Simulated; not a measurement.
# Sc2Ni2O4, HSE06: a self-consistent calculation at fixed positions

Program: an electronic-structure code (development build), plane waves with its own PAW datasets. The cell is a known structure type with other elements put in, then strained and with its atoms displaced. It was generated, and needn't be a real material.

## Input

Lengths are in Å, energies in eV and positions fractional. Keys for the starting density, mixing and convergence are left out.

```yaml
crystal:
  lattice:
    - [3.349283, 0.075299, -0.059649]
    - [1.502616, -7.658749, -0.165002]
    - [0.065212, -0.064689, -3.669806]
  atoms:
    - { symbol: Sc, position: [0.324596, 0.346741, 0.750226] }
    - { symbol: Sc, position: [0.66654, 0.656831, 0.23745] }
    - { symbol: Ni, position: [0.055379, 0.881826, 0.739276] }
    - { symbol: Ni, position: [0.930577, 0.121249, 0.223695] }
    - { symbol: O, position: [0.928806, 0.117121, 0.741318] }
    - { symbol: O, position: [0.077997, 0.886884, 0.244119] }
    - { symbol: O, position: [0.174307, 0.639554, 0.747918] }
    - { symbol: O, position: [0.853923, 0.36774, 0.240226] }
kpoints:
  mp_grid: { grid: [4, 2, 3], shift: [0, 0, 0] }
magnetization:
  spin_polarized: false
scf:
  occupations: { method: fermi_dirac }
hamiltonian:
  pseudopotentials: { kind: paw }
  xc: hse06
basis:
  ecutwfc: 420
```

## Result

The hybrid ran on the mesh above. Its free energy and density were then corrected to a 5×3×5 mesh, by adding the change that a PBE run showed between the two meshes.

- Free energy: -18220.5480 eV per cell, -2277.5685 eV per atom (its zero depends on the PAW datasets)
- Valence electrons: 82
- k-points at the start of the run: 14
- Spin: not polarised

Electrons near each atom are the smooth valence density's integral over a sphere (radii in Å: Sc 1.40, Ni 1.38, O 0.95). The spheres may overlap, only waves up to 11 Å⁻¹ are summed, and the values aren't ionic charges.

| Atom | Electrons |
|---|---|
| Sc 1 | 9.38 |
| Sc 2 | 9.39 |
| Ni 3 | 18.94 |
| Ni 4 | 18.92 |
| O 5 | 5.85 |
| O 6 | 5.84 |
| O 7 | 5.70 |
| O 8 | 5.69 |

Long-wave Fourier components of the smooth valence density, as its integral over the cell times exp(-iG·r), in electrons:

| h k l | d, Å | Re | Im |
|---|---|---|---|
| 0 1 0 | 7.687 | 15.1 | -0.06 |
| 0 2 0 | 3.843 | -3.63 | 0.11 |
| 0 0 1 | 3.666 | 2.19 | 0.20 |
| 0 1 1 | 3.357 | -8.53 | -1.57 |
| 1 0 0 | 3.300 | 33.1 | 0.34 |
| 0 1 -1 | 3.263 | 9.46 | -2.03 |
| 1 1 0 | 3.238 | 31.7 | 0.19 |
| 1 -1 0 | 2.862 | 17.4 | 1.61 |
| 1 2 0 | 2.744 | 19.9 | 1.17 |
| 0 2 1 | 2.702 | -19.8 | -2.58 |
| 0 2 -1 | 2.606 | 19.1 | -2.81 |
| 0 3 0 | 2.562 | -3.26 | -0.18 |
| 1 0 1 | 2.488 | 22.4 | 1.85 |
| 1 1 1 | 2.481 | -22.4 | -1.09 |

This state isn't known to be the ground state.
